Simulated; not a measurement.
# Pd2H8Rb4, PBE: a self-consistent calculation at fixed positions

Program: an electronic-structure code (development build), plane waves with its own PAW datasets. The cell is strained, with displaced atoms. It was generated, and needn't be a real material.

## Input

Lengths are in Å, energies in eV and positions fractional. Keys for the starting density, mixing and convergence are left out.

```yaml
crystal:
  lattice:
    - [5.781532, 0.011652, 0.003752]
    - [0.011652, 5.778554, -0.022619]
    - [0.00547, -0.032975, 8.504364]
  atoms:
    - { symbol: Pd, position: [0.992952, 0.009188, 0.001314] }
    - { symbol: Pd, position: [0.501605, 0.497654, 0.500732] }
    - { symbol: H, position: [0.2056, 0.194715, 0.99228] }
    - { symbol: H, position: [0.298162, 0.699625, 0.497132] }
    - { symbol: H, position: [0.80339, 0.803754, 0.99895] }
    - { symbol: H, position: [0.698907, 0.301306, 0.497061] }
    - { symbol: H, position: [0.993678, 0.999035, 0.196905] }
    - { symbol: H, position: [0.513448, 0.494591, 0.700431] }
    - { symbol: H, position: [0.509346, 0.495328, 0.312244] }
    - { symbol: H, position: [0.998269, 0.999052, 0.8099] }
    - { symbol: Rb, position: [0.991665, 0.4966, 0.250659] }
    - { symbol: Rb, position: [0.991892, 0.499323, 0.748418] }
    - { symbol: Rb, position: [0.505455, 0.000904, 0.252757] }
    - { symbol: Rb, position: [0.511473, 0.997893, 0.74655] }
kpoints:
  mp_grid: { grid: [3, 3, 2], shift: [0.0, 0.5, 0.0] }
magnetization:
  spin_polarized: false
scf:
  occupations: { method: fermi_dirac }
  lower_state_search: "off"
hamiltonian:
  pseudopotentials: { kind: paw }
  xc: pbe
basis:
  ecutwfc: 420
```

## Result

- Free energy: -27145.8937 eV per cell, -1938.9924 eV per atom (its zero depends on the PAW datasets)
- Energy extrapolated to zero smearing: -27145.8937 eV per cell
- Valence electrons: 80
- k-points at the start of the run: 10
- Spin: not polarised

Electrons near each atom are the smooth valence density's integral over a sphere (radii in Å: Pd 1.40, H 0.66, Rb 1.40). The spheres may overlap, only waves up to 11 Å⁻¹ are summed, and the values aren't ionic charges.

| Atom | Electrons |
|---|---|
| Pd 1 | 17.71 |
| Pd 2 | 17.71 |
| H 3 | 0.69 |
| H 4 | 0.68 |
| H 5 | 0.70 |
| H 6 | 0.70 |
| H 7 | 0.68 |
| H 8 | 0.67 |
| H 9 | 0.71 |
| H 10 | 0.69 |
| Rb 11 | 7.47 |
| Rb 12 | 7.47 |
| Rb 13 | 7.47 |
| Rb 14 | 7.47 |

Long-wave Fourier components of the smooth valence density, as its integral over the cell times exp(-iG·r), in electrons:

| h k l | d, Å | Re | Im |
|---|---|---|---|
| 0 0 1 | 8.504 | -0.40 | -0.03 |
| 1 0 0 | 5.782 | -0.02 | 2.47 |
| 0 1 0 | 5.778 | 0.02 | -1.32 |
| 0 1 -1 | 4.797 | 32.7 | -0.40 |
| 1 0 1 | 4.784 | 32.6 | 0.24 |
| 1 0 -1 | 4.778 | 32.9 | 0.69 |
| 0 1 1 | 4.762 | 32.3 | -0.87 |
| 0 0 2 | 4.252 | 6.02 | -0.15 |
| 1 1 0 | 4.095 | 9.38 | -0.27 |
| 1 -1 0 | 4.079 | 9.27 | 1.09 |
| 1 1 -1 | 3.696 | -2.73 | -0.08 |
| 1 -1 1 | 3.687 | 3.24 | 1.78 |
| 1 1 1 | 3.683 | -3.01 | -0.27 |
| 1 -1 -1 | 3.668 | 3.53 | 1.69 |

This state isn't known to be the ground state.
